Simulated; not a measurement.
# YAg2Pt2, a composed functional +U: a self-consistent calculation at fixed positions

Program: an electronic-structure code (development build), plane waves with its own PAW datasets. The cell is a known structure type with other elements put in, at an estimated volume. It was generated, and needn't be a real material.

## Input

Lengths are in Å, energies in eV and positions fractional. Keys for the starting density, mixing and convergence are left out.

```yaml
crystal:
  lattice:
    - [0.0, 4.238686, 0.0]
    - [4.238686, 0.0, 0.0]
    - [2.119343, 2.119343, -4.99883]
  atoms:
    - { symbol: "Y", position: [0.0, 0.0, 0.0] }
    - { symbol: Ag, position: [0.375, 0.375, 0.25] }
    - { symbol: Ag, position: [0.625, 0.625, 0.75] }
    - { symbol: Pt, position: [0.75, 0.25, 0.5] }
    - { symbol: Pt, position: [0.25, 0.75, 0.5] }
kpoints:
  mp_grid: { grid: [5, 5, 4], shift: [0.0, 0.0, 0.5] }
magnetization:
  spin_polarized: false
scf:
  occupations: { method: cold, width: 0.2456 }
  lower_state_search: "off"
hamiltonian:
  pseudopotentials: { kind: paw }
  xc:
    exchange: { pbe: { weight: 1.0, kappa: 0.615, mu: 0.2309 } }
    correlation: lda
  hubbard:
    projectors: all-electron-ortho-atomic
    sites: [{ species: Ag, l: d, u_eff: 1.01 }]
basis:
  ecutwfc: 420
```

## Result

- Free energy: -44435.1560 eV per cell, -8887.0312 eV per atom (its zero depends on the PAW datasets)
- Energy extrapolated to zero smearing: -44435.1531 eV per cell
- Valence electrons: 85
- k-points at the start of the run: 30
- Spin: not polarised

Electrons near each atom are the smooth valence density's integral over a sphere (radii in Å: Y 1.40, Ag 1.40, Pt 1.40). The spheres may overlap, only waves up to 11 Å⁻¹ are summed, and the values aren't ionic charges.

| Atom | Electrons |
|---|---|
| Y 1 | 8.74 |
| Ag 2 | 18.76 |
| Ag 3 | 18.76 |
| Pt 4 | 17.31 |
| Pt 5 | 17.31 |

Eigenvalues of the Hubbard occupation matrices (for one spin):

- Ag 2 4d: 0.97 0.98 0.98 0.98 0.99
- Ag 3 4d: 0.97 0.98 0.98 0.98 0.99

Long-wave Fourier components of the smooth valence density, as its integral over the cell times exp(-iG·r), in electrons:

| h k l | d, Å | Re | Im |
|---|---|---|---|
| 0 0 1 | 4.999 | -21.8 | 0.00 |
| 0 1 0 | 3.902 | -14.2 | 0.00 |
| 0 1 1 | 3.902 | -14.2 | 0.00 |
| 1 0 0 | 3.902 | -14.2 | 0.00 |
| 1 0 1 | 3.902 | -14.2 | 0.00 |
| 1 1 1 | 2.997 | 8.67 | 0.00 |
| 1 -1 0 | 2.997 | 8.67 | 0.00 |
| 0 1 2 | 2.620 | 20.3 | 0.00 |
| 0 1 -1 | 2.620 | 20.3 | 0.00 |
| 1 0 2 | 2.620 | 20.3 | 0.00 |
| 1 0 -1 | 2.620 | 20.3 | 0.00 |
| 1 1 0 | 2.571 | 22.9 | 0.00 |
| 1 1 2 | 2.571 | 22.9 | 0.00 |
| 1 -1 1 | 2.571 | 22.9 | 0.00 |

This state isn't known to be the ground state.
